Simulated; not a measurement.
# C8Sc6Rh2, revPBE: a self-consistent calculation at fixed positions

Program: an electronic-structure code (development build), plane waves with its own PAW datasets. The cell matches entry 1536110 of the Crystallography Open Database, at 1.037 times its volume per atom.

## Input

Lengths are in Å, energies in eV and positions fractional. Keys for the starting density, mixing and convergence are left out.

```yaml
crystal:
  lattice:
    - [5.670157, 0.0, 0.0]
    - [2.835079, -6.204012, 0.0]
    - [1.570519, 0.0, -5.448315]
  atoms:
    - { symbol: C, position: [0.2888, 0.2596, 0.9222] }
    - { symbol: C, position: [0.4516, 0.2596, 0.0778] }
    - { symbol: C, position: [0.7112, 0.7404, 0.0778] }
    - { symbol: C, position: [0.5484, 0.7404, 0.9222] }
    - { symbol: Sc, position: [0.3101, 0.3798, 0.5] }
    - { symbol: Sc, position: [0.6899, 0.6202, 0.5] }
    - { symbol: Sc, position: [0.7575, 0.0, 0.7575] }
    - { symbol: Sc, position: [0.2425, 0.0, 0.2425] }
    - { symbol: C, position: [0.0494, 0.742, 0.4205] }
    - { symbol: C, position: [0.2086, 0.742, 0.5795] }
    - { symbol: C, position: [0.9506, 0.258, 0.5795] }
    - { symbol: C, position: [0.7914, 0.258, 0.4205] }
    - { symbol: Rh, position: [0.26674, 0.0, 0.73315] }
    - { symbol: Rh, position: [0.73326, 0.0, 0.26685] }
    - { symbol: Sc, position: [0.18895, 0.6221, 0.0] }
    - { symbol: Sc, position: [0.81105, 0.3779, 0.0] }
kpoints:
  mp_grid: { grid: [4, 3, 4], shift: [0.0, 0.5, 0.0] }
magnetization:
  spin_polarized: false
scf:
  occupations: { method: fermi_dirac, width: 0.0502 }
  lower_state_search: "off"
hamiltonian:
  pseudopotentials: { kind: paw }
  xc: revpbe
basis:
  ecutwfc: 420
```

## Result

- Free energy: -27672.5597 eV per cell, -1729.5350 eV per atom (its zero depends on the PAW datasets)
- Energy extrapolated to zero smearing: -27672.5344 eV per cell
- Valence electrons: 132
- k-points at the start of the run: 26
- Spin: not polarised

Electrons near each atom are the smooth valence density's integral over a sphere (radii in Å: C 1.06, Sc 1.40, Rh 1.40). The spheres may overlap, only waves up to 11 Å⁻¹ are summed, and the values aren't ionic charges.

| Atom | Electrons |
|---|---|
| C 1 | 4.08 |
| C 2 | 4.08 |
| C 3 | 4.08 |
| C 4 | 4.08 |
| Sc 5 | 9.78 |
| Sc 6 | 9.78 |
| Sc 7 | 9.84 |
| Sc 8 | 9.84 |
| C 9 | 4.08 |
| C 10 | 4.08 |
| C 11 | 4.08 |
| C 12 | 4.08 |
| Rh 13 | 16.51 |
| Rh 14 | 16.51 |
| Sc 15 | 9.77 |
| Sc 16 | 9.77 |

Long-wave Fourier components of the smooth valence density, as its integral over the cell times exp(-iG·r), in electrons:

| h k l | d, Å | Re | Im |
|---|---|---|---|
| 0 1 0 | 6.204 | 20.3 | 0.00 |
| 0 0 1 | 5.448 | -2.16 | 0.00 |
| 1 0 0 | 4.989 | -1.97 | 0.00 |
| 1 1 0 | 4.989 | -1.97 | 0.00 |
| 1 0 1 | 4.256 | 13.7 | 0.00 |
| 1 1 1 | 4.256 | 13.7 | 0.00 |
| 0 1 1 | 4.094 | -2.01 | 0.00 |
| 0 1 -1 | 4.094 | -2.01 | 0.00 |
| 1 2 0 | 3.294 | -1.84 | 0.00 |
| 1 -1 0 | 3.294 | -1.84 | 0.00 |
| 1 0 -1 | 3.287 | -12.7 | 0.00 |
| 1 1 -1 | 3.287 | -12.7 | 0.00 |
| 0 2 0 | 3.102 | 17.0 | 0.00 |
| 1 2 1 | 3.055 | -6.63 | 0.00 |

This state isn't known to be the ground state.
